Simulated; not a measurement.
# Pt5Sr, r2SCAN: a self-consistent calculation at fixed positions

Program: an electronic-structure code (development build), plane waves with its own PAW datasets. The cell is strained, with displaced atoms. It was generated, and needn't be a real material.

## Input

Lengths are in Å, energies in eV and positions fractional. Keys for the starting density, mixing and convergence are left out.

```yaml
crystal:
  lattice:
    - [5.537318, -0.081612, -0.007998]
    - [-2.839337, 4.700769, 0.020744]
    - [-0.006467, 0.015635, 4.406986]
  atoms:
    - { symbol: Pt, position: [0.497356, 0.995272, 0.506494] }
    - { symbol: Pt, position: [0.502728, 0.503825, 0.499152] }
    - { symbol: Pt, position: [0.001546, 0.513806, 0.497051] }
    - { symbol: Pt, position: [0.336284, 0.661847, 0.003686] }
    - { symbol: Pt, position: [0.659563, 0.317766, 0.000114] }
    - { symbol: Sr, position: [0.995503, 0.985509, 0.00823] }
kpoints:
  mp_grid: { grid: [4, 4, 4], shift: [0.0, 0.0, 0.0] }
magnetization:
  spin_polarized: false
scf:
  occupations: { method: fermi_dirac, width: 0.0295 }
  lower_state_search: "off"
hamiltonian:
  pseudopotentials: { kind: paw }
  xc: r2scan
basis:
  ecutwfc: 500
```

## Result

- Free energy: -66242.4941 eV per cell, -11040.4157 eV per atom (its zero depends on the PAW datasets)
- Energy extrapolated to zero smearing: -66242.4872 eV per cell
- Valence electrons: 100
- k-points at the start of the run: 36
- Spin: not polarised

Electrons near each atom are the smooth valence density's integral over a sphere (radii in Å: Pt 1.40, Sr 1.40). The spheres may overlap, only waves up to 11 Å⁻¹ are summed, and the values aren't ionic charges.

| Atom | Electrons |
|---|---|
| Pt 1 | 17.12 |
| Pt 2 | 17.04 |
| Pt 3 | 17.08 |
| Pt 4 | 17.08 |
| Pt 5 | 17.06 |
| Sr 6 | 8.07 |

Long-wave Fourier components of the smooth valence density, as its integral over the cell times exp(-iG·r), in electrons:

| h k l | d, Å | Re | Im |
|---|---|---|---|
| 1 -1 0 | 4.822 | -22.3 | -0.53 |
| 1 0 0 | 4.698 | -22.9 | -0.13 |
| 0 1 0 | 4.658 | -21.1 | 1.79 |
| 0 0 1 | 4.407 | -7.33 | -0.45 |
| 1 -1 -1 | 3.263 | 4.74 | 1.40 |
| 1 -1 1 | 3.243 | 5.10 | 0.48 |
| 1 0 1 | 3.216 | 4.09 | -0.65 |
| 0 1 1 | 3.213 | 5.84 | -1.23 |
| 1 0 -1 | 3.212 | 4.50 | 0.83 |
| 0 1 -1 | 3.190 | 5.28 | -2.49 |
| 2 -1 0 | 2.768 | 13.9 | -1.44 |
| 1 -2 0 | 2.744 | 13.5 | -1.17 |
| 1 1 0 | 2.675 | 13.3 | 2.03 |
| 2 -2 0 | 2.411 | 20.3 | 1.63 |

This state isn't known to be the ground state.
